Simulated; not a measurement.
# Ba2O6TbSb, r2SCAN: a self-consistent calculation at fixed positions

Program: an electronic-structure code (development build), plane waves with its own PAW datasets. The cell is strained, with displaced atoms. It was generated, and needn't be a real material.

## Input

Lengths are in Å, energies in eV and positions fractional. Keys for the starting density, mixing and convergence are left out.

```yaml
crystal:
  lattice:
    - [0.035969, 4.307924, 4.359268]
    - [4.229025, 0.14422, 4.251017]
    - [4.215099, 4.185747, 0.158146]
  atoms:
    - { symbol: Ba, position: [0.215956, 0.291021, 0.228045] }
    - { symbol: Ba, position: [0.730251, 0.759128, 0.766584] }
    - { symbol: O, position: [0.768839, 0.257101, 0.221489] }
    - { symbol: O, position: [0.232679, 0.752819, 0.263729] }
    - { symbol: O, position: [0.249466, 0.794791, 0.743628] }
    - { symbol: O, position: [0.756662, 0.19846, 0.827694] }
    - { symbol: O, position: [0.296263, 0.213209, 0.730035] }
    - { symbol: O, position: [0.809347, 0.738152, 0.232891] }
    - { symbol: Tb, position: [0.511246, 0.525635, 0.491767] }
    - { symbol: Sb, position: [0.025036, 0.990294, 0.990354] }
kpoints:
  mp_grid: { grid: [4, 4, 4], shift: [0.0, 0.5, 0.5] }
magnetization:
  spin_polarized: false
scf:
  occupations: { method: fermi_dirac }
  lower_state_search: standard
hamiltonian:
  pseudopotentials: { kind: paw }
  xc: r2scan
basis:
  ecutwfc: 500
```

## Result

- Free energy: -31802.4170 eV per cell, -3180.2417 eV per atom (its zero depends on the PAW datasets)
- Energy extrapolated to zero smearing: -31802.4167 eV per cell
- Valence electrons: 90
- k-points at the start of the run: 32
- Spin: not polarised

Electrons near each atom are the smooth valence density's integral over a sphere (radii in Å: Ba 1.40, O 0.95, Tb 1.40, Sb 1.40). The spheres may overlap, only waves up to 11 Å⁻¹ are summed, and the values aren't ionic charges.

| Atom | Electrons |
|---|---|
| Ba 1 | 7.39 |
| Ba 2 | 7.38 |
| O 3 | 5.71 |
| O 4 | 5.77 |
| O 5 | 5.85 |
| O 6 | 5.82 |
| O 7 | 5.72 |
| O 8 | 5.81 |
| Tb 9 | 17.06 |
| Sb 10 | 14.18 |

Long-wave Fourier components of the smooth valence density, as its integral over the cell times exp(-iG·r), in electrons:

| h k l | d, Å | Re | Im |
|---|---|---|---|
| 1 1 1 | 4.980 | -0.17 | 1.87 |
| 1 0 0 | 4.924 | -1.16 | -0.76 |
| 0 1 0 | 4.757 | -0.59 | 3.41 |
| 0 0 1 | 4.737 | 0.72 | -0.63 |
| 1 1 0 | 4.220 | 24.0 | -2.90 |
| 0 1 1 | 4.204 | 24.3 | 3.28 |
| 1 0 1 | 4.168 | 25.4 | -2.44 |
| 2 1 1 | 3.064 | 18.5 | -0.64 |
| 1 2 1 | 2.995 | 18.0 | -2.46 |
| 1 1 2 | 2.967 | 18.6 | 2.82 |
| 1 0 -1 | 2.961 | 17.8 | 6.04 |
| 1 -1 0 | 2.953 | 16.4 | -2.85 |
| 0 1 -1 | 2.876 | 17.6 | -9.74 |
| 2 2 1 | 2.596 | -2.13 | 3.14 |

This state isn't known to be the ground state.
